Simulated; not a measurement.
# MgTl, LDA: a self-consistent calculation at fixed positions

Program: an electronic-structure code (development build), plane waves with its own PAW datasets. The cell matches entry 1523145 of the Crystallography Open Database, at 1.013 times its volume per atom.

## Input

Lengths are in Å, energies in eV and positions fractional. Keys for the starting density, mixing and convergence are left out.

```yaml
crystal:
  lattice:
    - [3.65047043, 0.0, 0.0]
    - [0.0, 3.65047043, 0.0]
    - [0.0, 0.0, 3.65047043]
  atoms:
    - { symbol: Mg, position: [0.0, 0.0, 0.0] }
    - { symbol: Tl, position: [0.5, 0.5, 0.5] }
kpoints:
  mp_grid: { grid: [5, 5, 5], shift: [0.0, 0.0, 0.0] }
magnetization:
  spin_polarized: false
scf:
  occupations: { method: fermi_dirac }
  lower_state_search: "off"
hamiltonian:
  pseudopotentials: { kind: paw }
  xc: lda
basis:
  ecutwfc: 420
```

## Result

- Free energy: -13048.3889 eV per cell, -6524.1944 eV per atom (its zero depends on the PAW datasets)
- Energy extrapolated to zero smearing: -13048.3819 eV per cell
- Valence electrons: 23
- k-points at the start of the run: 10
- Spin: not polarised

Electrons near each atom are the smooth valence density's integral over a sphere (radii in Å: Mg 1.40, Tl 1.40). The spheres may overlap, only waves up to 11 Å⁻¹ are summed, and the values aren't ionic charges.

| Atom | Electrons |
|---|---|
| Mg 1 | 8.79 |
| Tl 2 | 11.39 |

Long-wave Fourier components of the smooth valence density, as its integral over the cell times exp(-iG·r), in electrons:

| h k l | d, Å | Re | Im |
|---|---|---|---|
| 0 0 1 | 3.651 | -0.69 | 0.00 |
| 0 1 0 | 3.651 | -0.69 | 0.00 |
| 1 0 0 | 3.651 | -0.69 | 0.00 |
| 0 1 1 | 2.581 | 12.3 | 0.00 |
| 0 1 -1 | 2.581 | 12.3 | 0.00 |
| 1 0 1 | 2.581 | 12.3 | 0.00 |
| 1 0 -1 | 2.581 | 12.3 | 0.00 |
| 1 1 0 | 2.581 | 12.3 | 0.00 |
| 1 -1 0 | 2.581 | 12.3 | 0.00 |
| 1 1 1 | 2.108 | 1.80 | 0.00 |
| 1 1 -1 | 2.108 | 1.80 | 0.00 |
| 1 -1 1 | 2.108 | 1.80 | 0.00 |
| 1 -1 -1 | 2.108 | 1.80 | 0.00 |
| 0 0 2 | 1.825 | 8.54 | 0.00 |

This state isn't known to be the ground state.
